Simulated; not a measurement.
# WK5F18In2Rb4, r2SCAN: a self-consistent calculation at fixed positions

Program: an electronic-structure code (development build), plane waves with its own PAW datasets. The cell is a stack of two films. It was generated, and needn't be a real material.

## Input

Lengths are in Å, energies in eV and positions fractional. Keys for the starting density, mixing and convergence are left out.

```yaml
crystal:
  lattice:
    - [6.328486, 0.017203, 0.085971]
    - [3.145842, -5.3999, 0.033061]
    - [0.223304, 0.029635, 16.729557]
  atoms:
    - { symbol: W, position: [0.844383, 0.014452, 0.113526] }
    - { symbol: K, position: [0.192978, 0.324127, 0.190777] }
    - { symbol: K, position: [0.520739, 0.668881, 0.039962] }
    - { symbol: K, position: [0.512818, 0.658816, 0.271526] }
    - { symbol: F, position: [0.110978, 0.864214, 0.179506] }
    - { symbol: F, position: [0.702761, 0.263759, 0.17643] }
    - { symbol: F, position: [0.583181, 0.125927, 0.054416] }
    - { symbol: F, position: [0.968826, 0.730683, 0.052843] }
    - { symbol: F, position: [0.989449, 0.129268, 0.054741] }
    - { symbol: F, position: [0.709056, 0.862668, 0.174638] }
    - { symbol: In, position: [0.22728, 0.364513, 0.351736] }
    - { symbol: In, position: [0.885833, 0.033742, 0.674612] }
    - { symbol: K, position: [0.538938, 0.712383, 0.51609] }
    - { symbol: K, position: [0.22231, 0.358191, 0.838422] }
    - { symbol: Rb, position: [0.229323, 0.365393, 0.596711] }
    - { symbol: Rb, position: [0.875611, 0.0345, 0.92062] }
    - { symbol: Rb, position: [0.885289, 0.036718, 0.429542] }
    - { symbol: Rb, position: [0.555224, 0.70591, 0.762092] }
    - { symbol: F, position: [0.406416, 0.091967, 0.437946] }
    - { symbol: F, position: [0.059728, 0.759104, 0.761737] }
    - { symbol: F, position: [0.764648, 0.84728, 0.621372] }
    - { symbol: F, position: [0.425553, 0.508468, 0.935682] }
    - { symbol: F, position: [0.714913, 0.30737, 0.590291] }
    - { symbol: F, position: [0.373755, 0.986567, 0.916138] }
    - { symbol: F, position: [0.361169, 0.565739, 0.417497] }
    - { symbol: F, position: [0.016915, 0.238802, 0.736668] }
    - { symbol: F, position: [0.934435, 0.509548, 0.417711] }
    - { symbol: F, position: [0.599346, 0.179577, 0.749377] }
    - { symbol: F, position: [0.161253, 0.900149, 0.607249] }
    - { symbol: F, position: [0.844382, 0.565477, 0.931418] }
kpoints:
  mp_grid: { grid: [4, 4, 1], shift: [0.5, 0.5, 0.0] }
magnetization:
  spin_polarized: false
scf:
  occupations: { method: fermi_dirac }
  lower_state_search: "off"
hamiltonian:
  pseudopotentials: { kind: paw }
  xc: r2scan
basis:
  ecutwfc: 500
```

## Result

- Free energy: -57044.4773 eV per cell, -1901.4826 eV per atom (its zero depends on the PAW datasets)
- Energy extrapolated to zero smearing: -57044.2990 eV per cell
- Valence electrons: 247
- k-points at the start of the run: 8
- Spin: not polarised

Electrons near each atom are the smooth valence density's integral over a sphere (radii in Å: W 1.40, K 1.40, F 0.96, In 1.40, Rb 1.40). The spheres may overlap, only waves up to 11 Å⁻¹ are summed, and the values aren't ionic charges.

| Atom | Electrons |
|---|---|
| W 1 | 15.22 |
| K 2 | 7.88 |
| K 3 | 7.92 |
| K 4 | 7.83 |
| F 5 | 6.83 |
| F 6 | 6.95 |
| F 7 | 6.86 |
| F 8 | 6.80 |
| F 9 | 6.91 |
| F 10 | 6.84 |
| In 11 | 11.81 |
| In 12 | 12.23 |
| K 13 | 7.91 |
| K 14 | 7.94 |
| Rb 15 | 7.44 |
| Rb 16 | 7.48 |
| Rb 17 | 7.44 |
| Rb 18 | 7.44 |
| F 19 | 6.74 |
| F 20 | 6.73 |
| F 21 | 6.79 |
| F 22 | 6.69 |
| F 23 | 6.75 |
| F 24 | 6.66 |
| F 25 | 6.73 |
| F 26 | 6.73 |
| F 27 | 6.77 |
| F 28 | 6.76 |
| F 29 | 6.82 |
| F 30 | 6.65 |

Long-wave Fourier components of the smooth valence density, as its integral over the cell times exp(-iG·r), in electrons:

| h k l | d, Å | Re | Im |
|---|---|---|---|
| 0 0 1 | 16.725 | 9.49 | 3.90 |
| 0 0 2 | 8.363 | 6.00 | -21.2 |
| 0 0 3 | 5.575 | 2.06 | -21.1 |
| 1 0 0 | 5.476 | 10.3 | 12.7 |
| 1 1 0 | 5.447 | 13.8 | 21.9 |
| 0 1 0 | 5.408 | 17.4 | -4.68 |
| 1 0 1 | 5.243 | -0.82 | 21.2 |
| 1 1 1 | 5.212 | 11.5 | 11.9 |
| 1 0 -1 | 5.166 | 8.44 | 8.00 |
| 0 1 -1 | 5.151 | 11.5 | -3.06 |
| 1 1 -1 | 5.147 | 2.84 | -0.18 |
| 0 1 1 | 5.141 | 13.1 | 12.7 |
| 1 0 2 | 4.635 | 25.9 | -12.1 |
| 1 1 2 | 4.609 | 13.2 | -36.3 |

This state isn't known to be the ground state.
